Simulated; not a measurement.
# K2Sb2Al2O7, a composed functional: a self-consistent calculation at fixed positions

Program: an electronic-structure code (development build), plane waves with its own PAW datasets. The cell matches entry 2010514 of the Crystallography Open Database, at 1.048 times its volume per atom.

## Input

Lengths are in Å, energies in eV and positions fractional. Keys for the starting density, mixing and convergence are left out.

```yaml
crystal:
  lattice:
    - [5.72041, 0.0, 0.0]
    - [-2.860205, 4.954022, 0.0]
    - [0.0, 0.0, 8.170563]
  atoms:
    - { symbol: K, position: [0.33333, 0.66667, 0.58969] }
    - { symbol: K, position: [0.66667, 0.33333, 0.41031] }
    - { symbol: Sb, position: [0.33333, 0.66667, 0.15516] }
    - { symbol: Sb, position: [0.66667, 0.33333, 0.84484] }
    - { symbol: Al, position: [0.0, 0.0, 0.21158] }
    - { symbol: Al, position: [0.0, 0.0, 0.78842] }
    - { symbol: O, position: [0.16874, 0.83126, 0.2895] }
    - { symbol: O, position: [0.16874, 0.33748, 0.2895] }
    - { symbol: O, position: [0.66252, 0.83126, 0.2895] }
    - { symbol: O, position: [0.83126, 0.16874, 0.7105] }
    - { symbol: O, position: [0.33748, 0.16874, 0.7105] }
    - { symbol: O, position: [0.83126, 0.66252, 0.7105] }
    - { symbol: O, position: [0.0, 0.0, 0.0] }
kpoints:
  mp_grid: { grid: [4, 4, 3], shift: [0.0, 0.0, 0.0] }
magnetization:
  spin_polarized: false
scf:
  occupations: { method: gaussian, width: 0.0471 }
  lower_state_search: "off"
hamiltonian:
  pseudopotentials: { kind: paw }
  xc:
    exchange: { pbe: { weight: 1.0, kappa: 1.18, mu: 0.2626 } }
    correlation: pbe
basis:
  ecutwfc: 420
```

## Result

- Free energy: -21269.5562 eV per cell, -1636.1197 eV per atom (its zero depends on the PAW datasets)
- Energy extrapolated to zero smearing: -21269.5562 eV per cell
- Valence electrons: 96
- k-points at the start of the run: 9
- Spin: not polarised

Electrons near each atom are the smooth valence density's integral over a sphere (radii in Å: K 1.40, Sb 1.40, Al 1.40, O 0.95). The spheres may overlap, only waves up to 11 Å⁻¹ are summed, and the values aren't ionic charges.

| Atom | Electrons |
|---|---|
| K 1 | 7.83 |
| K 2 | 7.83 |
| Sb 3 | 13.48 |
| Sb 4 | 13.48 |
| Al 5 | 4.25 |
| Al 6 | 4.25 |
| O 7 | 5.79 |
| O 8 | 5.79 |
| O 9 | 5.79 |
| O 10 | 5.79 |
| O 11 | 5.79 |
| O 12 | 5.79 |
| O 13 | 5.84 |

Long-wave Fourier components of the smooth valence density, as its integral over the cell times exp(-iG·r), in electrons:

| h k l | d, Å | Re | Im |
|---|---|---|---|
| 0 0 1 | 8.171 | -0.06 | 0.00 |
| 1 0 0 | 4.954 | -5.09 | 0.00 |
| 1 -1 0 | 4.954 | -5.09 | 0.00 |
| 0 1 0 | 4.954 | -5.09 | 0.00 |
| 1 0 1 | 4.236 | -14.9 | 0.00 |
| 1 0 -1 | 4.236 | 23.0 | 0.00 |
| 1 -1 1 | 4.236 | 23.0 | 0.00 |
| 1 -1 -1 | 4.236 | -14.9 | 0.00 |
| 0 1 1 | 4.236 | 23.0 | 0.00 |
| 0 1 -1 | 4.236 | -14.9 | 0.00 |
| 0 0 2 | 4.085 | -26.6 | 0.00 |
| 0 1 2 | 3.152 | 20.1 | 0.00 |
| 0 1 -2 | 3.152 | -18.1 | 0.00 |
| 1 0 2 | 3.152 | -18.1 | 0.00 |

This state isn't known to be the ground state.
